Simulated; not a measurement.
# S2, Hartree-Fock: a self-consistent calculation at fixed positions

Program: an electronic-structure code (development build), plane waves with its own PAW datasets. The cell is a known structure type with other elements put in, then strained and with its atoms displaced. It was generated, and needn't be a real material.

## Input

Lengths are in Å, energies in eV and positions fractional. Keys for the starting density, mixing and convergence are left out.

```yaml
crystal:
  lattice:
    - [1.776122, 2.890489, -0.108572]
    - [-1.600962, 2.78936, -0.076257]
    - [-0.052153, -0.172221, 5.167457]
  atoms:
    - { symbol: S, position: [0.333838, 0.430706, 0.212953] }
    - { symbol: S, position: [0.712555, 0.701383, 0.741601] }
kpoints:
  mp_grid: { grid: [4, 4, 2], shift: [0, 0, 0] }
magnetization:
  spin_polarized: false
scf:
  occupations: { method: fermi_dirac }
hamiltonian:
  pseudopotentials: { kind: paw }
  xc: hf
basis:
  ecutwfc: 420
```

## Result

The hybrid ran on the mesh above. Its free energy and density were then corrected to a 6×6×4 mesh, by adding the change that a PBE run showed between the two meshes.

- Free energy: -1768.2249 eV per cell, -884.1124 eV per atom (its zero depends on the PAW datasets)
- Valence electrons: 12
- k-points at the start of the run: 20
- Spin: not polarised

Electrons near each atom are the smooth valence density's integral over a sphere (radii in Å: S 1.32). The spheres may overlap, only waves up to 11 Å⁻¹ are summed, and the values aren't ionic charges.

| Atom | Electrons |
|---|---|
| S 1 | 4.65 |
| S 2 | 4.65 |

Long-wave Fourier components of the smooth valence density, as its integral over the cell times exp(-iG·r), in electrons:

| h k l | d, Å | Re | Im |
|---|---|---|---|
| 0 0 1 | 5.159 | 0.81 | 0.12 |
| 1 0 0 | 2.977 | -1.63 | 0.24 |
| 1 1 0 | 2.832 | -1.65 | 1.04 |
| 0 1 0 | 2.824 | -2.50 | 1.10 |
| 1 0 -1 | 2.635 | 2.83 | -0.84 |
| 0 0 2 | 2.579 | -3.54 | -1.04 |
| 1 1 -1 | 2.553 | -2.59 | 2.20 |
| 1 0 1 | 2.525 | -3.17 | 0.01 |
| 0 1 -1 | 2.497 | 1.98 | -1.24 |
| 0 1 1 | 2.458 | -2.06 | 0.58 |
| 1 1 1 | 2.417 | 2.22 | -0.98 |
| 1 0 -2 | 1.998 | 0.61 | -0.28 |
| 1 1 -2 | 1.972 | 0.38 | -0.42 |
| 0 1 -2 | 1.922 | 1.01 | -0.85 |

A later search on this cell and these settings reached a state 584 meV per atom lower, so the state above isn't the ground state.
